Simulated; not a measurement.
# UCu5, PBE: a self-consistent calculation at fixed positions

Program: an electronic-structure code (development build), plane waves with its own PAW datasets. The cell matches entry 2310271 of the Crystallography Open Database, at 1.009 times its volume per atom.

## Input

Lengths are in Å, energies in eV and positions fractional. Keys for the starting density, mixing and convergence are left out.

```yaml
crystal:
  lattice:
    - [0.0, 3.52714254, 3.52714254]
    - [3.52714254, 0.0, 3.52714254]
    - [3.52714254, 3.52714254, 0.0]
  atoms:
    - { symbol: U, position: [0.0, 0.0, 0.0] }
    - { symbol: Cu, position: [0.25, 0.25, 0.25] }
    - { symbol: Cu, position: [0.625, 0.625, 0.625] }
    - { symbol: Cu, position: [0.125, 0.625, 0.625] }
    - { symbol: Cu, position: [0.625, 0.625, 0.125] }
    - { symbol: Cu, position: [0.625, 0.125, 0.625] }
kpoints:
  mp_grid: { grid: [5, 5, 5], shift: [0.0, 0.0, 0.0] }
magnetization:
  spin_polarized: true
scf:
  occupations: { method: fermi_dirac, width: 0.0346 }
hamiltonian:
  pseudopotentials: { kind: paw }
  xc: pbe
basis:
  ecutwfc: 420
```

## Result

- Free energy: -47215.8312 eV per cell, -7869.3052 eV per atom (its zero depends on the PAW datasets)
- Energy extrapolated to zero smearing: -47215.8185 eV per cell
- Valence electrons: 109
- k-points at the start of the run: 10
- Spin: collinear
- Total spin moment of the cell: about 1.6 μB

Electrons near each atom are the smooth valence density's integral over a sphere (radii in Å: U 1.40, Cu 1.40). The spheres may overlap, only waves up to 11 Å⁻¹ are summed, and the values aren't ionic charges. The spin moments are the program's own, from other spheres that don't overlap.

| Atom | Electrons | Spin moment, μB |
|---|---|---|
| U 1 | 10.79 | 1.69 |
| Cu 2 | 18.27 | -0.02 |
| Cu 3 | 18.80 | -0.03 |
| Cu 4 | 18.80 | -0.03 |
| Cu 5 | 18.80 | -0.03 |
| Cu 6 | 18.80 | -0.03 |

Long-wave Fourier components of the smooth valence density, as the integral over the cell of the density times exp(-iG·r), in electrons:

| h k l | d, Å | Re | Im |
|---|---|---|---|
| 0 0 1 | 4.073 | -14.9 | 6.73 |
| 0 1 0 | 4.073 | -14.9 | 6.73 |
| 1 0 0 | 4.073 | -14.9 | 6.73 |
| 1 1 1 | 4.073 | -14.9 | -6.73 |
| 0 1 1 | 3.527 | -8.68 | 0.00 |
| 1 0 1 | 3.527 | -8.68 | 0.00 |
| 1 1 0 | 3.527 | -8.68 | 0.00 |
| 0 1 -1 | 2.494 | 17.0 | 0.00 |
| 1 0 -1 | 2.494 | 17.0 | 0.00 |
| 1 1 2 | 2.494 | 17.0 | 0.00 |
| 1 2 1 | 2.494 | 17.0 | 0.00 |
| 1 -1 0 | 2.494 | 17.0 | 0.00 |
| 2 1 1 | 2.494 | 17.0 | 0.00 |
| 0 1 2 | 2.127 | 19.3 | 28.7 |

This state isn't known to be the ground state. An open f shell has many self-consistent states, and a run often ends in a higher one.
